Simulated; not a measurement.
# GeRh, a composed functional: a self-consistent calculation at fixed positions

Program: an electronic-structure code (development build), plane waves with its own PAW datasets. The cell is a known structure type with other elements put in, at an estimated volume. It was generated, and needn't be a real material.

## Input

Lengths are in Å, energies in eV and positions fractional. Keys for the starting density, mixing and convergence are left out.

```yaml
crystal:
  lattice:
    - [3.014475, 0.0, 0.0]
    - [0.0, 3.014475, 0.0]
    - [0.0, 0.0, 3.014475]
  atoms:
    - { symbol: Ge, position: [0.0, 0.0, 0.0] }
    - { symbol: Rh, position: [0.5, 0.5, 0.5] }
kpoints:
  mp_grid: { grid: [4, 4, 4], shift: [0, 0, 0] }
magnetization:
  spin_polarized: false
scf:
  occupations: { method: fermi_dirac }
hamiltonian:
  pseudopotentials: { kind: paw }
  xc: { preset: r2scan0, exx: 0.324 }
basis:
  ecutwfc: 500
```

## Result

The hybrid ran on the mesh above. Its free energy and density were then corrected to a 6×6×6 mesh, by adding the change that an r2SCAN run showed between the two meshes.

- Free energy: -10715.6475 eV per cell, -5357.8237 eV per atom (its zero depends on the PAW datasets)
- Valence electrons: 31
- k-points at the start of the run: 10
- Spin: not polarised

Electrons near each atom are the smooth valence density's integral over a sphere (radii in Å: Ge 1.40, Rh 1.40). The spheres may overlap, only waves up to 11 Å⁻¹ are summed, and the values aren't ionic charges.

| Atom | Electrons |
|---|---|
| Ge 1 | 13.19 |
| Rh 2 | 16.70 |

Long-wave Fourier components of the smooth valence density, as its integral over the cell times exp(-iG·r), in electrons:

| h k l | d, Å | Re | Im |
|---|---|---|---|
| 0 0 1 | 3.014 | -1.19 | 0.00 |
| 0 1 0 | 3.014 | -1.19 | 0.00 |
| 1 0 0 | 3.014 | -1.19 | 0.00 |
| 0 1 1 | 2.132 | 15.0 | 0.00 |
| 0 1 -1 | 2.132 | 15.0 | 0.00 |
| 1 0 1 | 2.132 | 15.0 | 0.00 |
| 1 0 -1 | 2.132 | 15.0 | 0.00 |
| 1 1 0 | 2.132 | 15.0 | 0.00 |
| 1 -1 0 | 2.132 | 15.0 | 0.00 |
| 1 1 1 | 1.740 | 1.26 | 0.00 |
| 1 1 -1 | 1.740 | 1.26 | 0.00 |
| 1 -1 1 | 1.740 | 1.26 | 0.00 |
| 1 -1 -1 | 1.740 | 1.26 | 0.00 |
| 0 0 2 | 1.507 | 9.49 | 0.00 |

This state isn't known to be the ground state.
